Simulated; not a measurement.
# Ir4Bi8, revPBE with spin-orbit coupling: a self-consistent calculation at fixed positions

Program: an electronic-structure code (development build), plane waves with its own PAW datasets. The cell is a known structure type with other elements put in, at an estimated volume. It was generated, and needn't be a real material.

## Input

Lengths are in Å, energies in eV and positions fractional. Keys for the starting density, mixing and convergence are left out.

```yaml
crystal:
  lattice:
    - [6.823459, 0.0, 0.0]
    - [0.0, 6.842392, 0.0]
    - [-2.73379, 0.0, 6.379347]
  atoms:
    - { symbol: Ir, position: [0.282, 0.0, 0.293] }
    - { symbol: Ir, position: [0.718, 0.5, 0.207] }
    - { symbol: Ir, position: [0.718, 0.0, 0.707] }
    - { symbol: Ir, position: [0.282, 0.5, 0.793] }
    - { symbol: Bi, position: [0.338, 0.366, 0.182] }
    - { symbol: Bi, position: [0.662, 0.866, 0.318] }
    - { symbol: Bi, position: [0.662, 0.634, 0.818] }
    - { symbol: Bi, position: [0.338, 0.134, 0.682] }
    - { symbol: Bi, position: [0.151, 0.625, 0.37] }
    - { symbol: Bi, position: [0.849, 0.125, 0.13] }
    - { symbol: Bi, position: [0.849, 0.375, 0.63] }
    - { symbol: Bi, position: [0.151, 0.875, 0.87] }
kpoints:
  mp_grid: { grid: [3, 3, 3], shift: [0.5, 0.0, 0.5] }
magnetization:
  noncollinear: true
  spin_orbit: true
scf:
  occupations: { method: fermi_dirac }
hamiltonian:
  pseudopotentials: { kind: paw_fr }
  xc: revpbe
basis:
  ecutwfc: 420
```

## Result

- Free energy: -147500.4155 eV per cell, -12291.7013 eV per atom (its zero depends on the PAW datasets)
- Energy extrapolated to zero smearing: -147500.3867 eV per cell
- Valence electrons: 188
- k-points at the start of the run: 10
- Spin: spinor wavefunctions, with every site's spin moment under 0.01 μB

Electrons near each atom are the smooth valence density's integral over a sphere (radii in Å: Ir 1.40, Bi 1.40). The spheres may overlap, only waves up to 11 Å⁻¹ are summed, and the values aren't ionic charges.

| Atom | Electrons |
|---|---|
| Ir 1 | 15.95 |
| Ir 2 | 15.95 |
| Ir 3 | 15.95 |
| Ir 4 | 15.95 |
| Bi 5 | 13.05 |
| Bi 6 | 13.05 |
| Bi 7 | 13.05 |
| Bi 8 | 13.05 |
| Bi 9 | 12.96 |
| Bi 10 | 12.96 |
| Bi 11 | 12.96 |
| Bi 12 | 12.96 |

Long-wave Fourier components of the smooth valence density, as its integral over the cell times exp(-iG·r), in electrons:

| h k l | d, Å | Re | Im |
|---|---|---|---|
| 1 0 0 | 6.272 | -9.03 | 0.00 |
| 0 1 1 | 4.666 | -5.11 | 0.00 |
| 0 1 -1 | 4.666 | -5.11 | 0.00 |
| 1 1 0 | 4.623 | -2.64 | 0.00 |
| 1 -1 0 | 4.623 | 2.64 | 0.00 |
| 1 1 -1 | 4.399 | 30.6 | 0.00 |
| 1 -1 -1 | 4.399 | 30.6 | 0.00 |
| 1 0 -2 | 3.443 | -9.91 | 0.00 |
| 0 2 0 | 3.421 | 40.8 | 0.00 |
| 1 1 1 | 3.314 | 8.64 | 0.00 |
| 1 -1 1 | 3.314 | 8.64 | 0.00 |
| 0 0 2 | 3.190 | -60.6 | 0.00 |
| 2 0 0 | 3.136 | -63.9 | 0.00 |
| 1 1 -2 | 3.076 | 16.1 | 0.00 |

This state isn't known to be the ground state.
